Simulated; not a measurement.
# ScI, r2SCAN: a self-consistent calculation at fixed positions

Program: an electronic-structure code (development build), plane waves with its own PAW datasets. The cell is a known structure type with other elements put in, at an estimated volume. It was generated, and needn't be a real material.

## Input

Lengths are in Å, energies in eV and positions fractional. Keys for the starting density, mixing and convergence are left out.

```yaml
crystal:
  lattice:
    - [0.0, 2.970064, 2.970064]
    - [2.970064, 0.0, 2.970064]
    - [2.970064, 2.970064, 0.0]
  atoms:
    - { symbol: Sc, position: [0.5, 0.5, 0.5] }
    - { symbol: I, position: [0.0, 0.0, 0.0] }
kpoints:
  mp_grid: { grid: [5, 5, 5], shift: [0.0, 0.0, 0.0] }
magnetization:
  spin_polarized: false
scf:
  occupations: { method: fermi_dirac }
  lower_state_search: "off"
hamiltonian:
  pseudopotentials: { kind: paw }
  xc: r2scan
basis:
  ecutwfc: 500
```

## Result

- Free energy: -9669.2859 eV per cell, -4834.6430 eV per atom (its zero depends on the PAW datasets)
- Energy extrapolated to zero smearing: -9669.2458 eV per cell
- Valence electrons: 28
- k-points at the start of the run: 10
- Spin: not polarised

Electrons near each atom are the smooth valence density's integral over a sphere (radii in Å: Sc 1.40, I 1.40). The spheres may overlap, only waves up to 11 Å⁻¹ are summed, and the values aren't ionic charges.

| Atom | Electrons |
|---|---|
| Sc 1 | 9.56 |
| I 2 | 15.21 |

Long-wave Fourier components of the smooth valence density, as its integral over the cell times exp(-iG·r), in electrons:

| h k l | d, Å | Re | Im |
|---|---|---|---|
| 0 0 1 | 3.429 | 4.17 | 0.00 |
| 0 1 0 | 3.429 | 4.17 | 0.00 |
| 1 0 0 | 3.429 | 4.17 | 0.00 |
| 1 1 1 | 3.429 | 4.17 | 0.00 |
| 0 1 1 | 2.970 | 16.3 | 0.00 |
| 1 0 1 | 2.970 | 16.3 | 0.00 |
| 1 1 0 | 2.970 | 16.3 | 0.00 |
| 0 1 -1 | 2.100 | 11.3 | 0.00 |
| 1 0 -1 | 2.100 | 11.3 | 0.00 |
| 1 1 2 | 2.100 | 11.3 | 0.00 |
| 1 2 1 | 2.100 | 11.3 | 0.00 |
| 1 -1 0 | 2.100 | 11.3 | 0.00 |
| 2 1 1 | 2.100 | 11.3 | 0.00 |
| 0 1 2 | 1.791 | 2.02 | 0.00 |

This state isn't known to be the ground state.
